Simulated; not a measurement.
# Ge8Ta4, r2SCAN: a self-consistent calculation at fixed positions

Program: an electronic-structure code (development build), plane waves with its own PAW datasets. The cell is a known structure type with other elements put in, at an estimated volume. It was generated, and needn't be a real material.

## Input

Lengths are in Å, energies in eV and positions fractional. Keys for the starting density, mixing and convergence are left out.

```yaml
crystal:
  lattice:
    - [0.0, 5.148592, 0.0]
    - [0.0, -2.574296, 8.746932]
    - [4.518059, 2.574296, 0.0]
  atoms:
    - { symbol: Ge, position: [0.83095, 0.0, 0.3381] }
    - { symbol: Ge, position: [0.16905, 0.0, 0.6619] }
    - { symbol: Ge, position: [0.41905, 0.5, 0.1619] }
    - { symbol: Ge, position: [0.08095, 0.5, 0.8381] }
    - { symbol: Ta, position: [0.12681, 0.25362, 0.0] }
    - { symbol: Ta, position: [0.87319, 0.74638, 0.0] }
    - { symbol: Ta, position: [0.12319, 0.24638, 0.5] }
    - { symbol: Ta, position: [0.37681, 0.75362, 0.5] }
    - { symbol: Ge, position: [0.41754, 0.83508, 0.0] }
    - { symbol: Ge, position: [0.58246, 0.16492, 0.0] }
    - { symbol: Ge, position: [0.83246, 0.66492, 0.5] }
    - { symbol: Ge, position: [0.66754, 0.33508, 0.5] }
kpoints:
  mp_grid: { grid: [4, 2, 4], shift: [0.0, 0.5, 0.0] }
magnetization:
  spin_polarized: false
scf:
  occupations: { method: gaussian, width: 0.048 }
  lower_state_search: "off"
hamiltonian:
  pseudopotentials: { kind: paw }
  xc: r2scan
basis:
  ecutwfc: 500
```

## Result

- Free energy: -74199.5512 eV per cell, -6183.2959 eV per atom (its zero depends on the PAW datasets)
- Energy extrapolated to zero smearing: -74199.5460 eV per cell
- Valence electrons: 164
- k-points at the start of the run: 10
- Spin: not polarised

Electrons near each atom are the smooth valence density's integral over a sphere (radii in Å: Ge 1.40, Ta 1.40). The spheres may overlap, only waves up to 11 Å⁻¹ are summed, and the values aren't ionic charges.

| Atom | Electrons |
|---|---|
| Ge 1 | 13.07 |
| Ge 2 | 13.07 |
| Ge 3 | 13.07 |
| Ge 4 | 13.07 |
| Ta 5 | 11.65 |
| Ta 6 | 11.65 |
| Ta 7 | 11.65 |
| Ta 8 | 11.65 |
| Ge 9 | 13.06 |
| Ge 10 | 13.06 |
| Ge 11 | 13.06 |
| Ge 12 | 13.06 |

Long-wave Fourier components of the smooth valence density, as the integral over the cell of the density times exp(-iG·r), in electrons:

| h k l | d, Å | Re | Im |
|---|---|---|---|
| 0 2 0 | 4.373 | -13.2 | 0.00 |
| 1 0 0 | 4.334 | 4.12 | -4.12 |
| 1 0 1 | 4.334 | 4.12 | 4.12 |
| 1 -1 0 | 4.334 | 4.12 | 4.12 |
| 1 -1 1 | 4.334 | 4.12 | -4.12 |
| 0 1 1 | 4.014 | -1.51 | 0.00 |
| 0 1 -1 | 4.014 | -1.51 | 0.00 |
| 1 1 0 | 3.549 | -1.66 | -1.66 |
| 1 1 1 | 3.549 | -1.66 | 1.66 |
| 1 -2 0 | 3.549 | -1.66 | 1.66 |
| 1 -2 1 | 3.549 | -1.66 | -1.66 |
| 1 2 0 | 2.756 | 16.8 | -16.8 |
| 1 2 1 | 2.756 | 16.8 | 16.8 |
| 1 -3 0 | 2.756 | 16.8 | 16.8 |

This state isn't known to be the ground state.
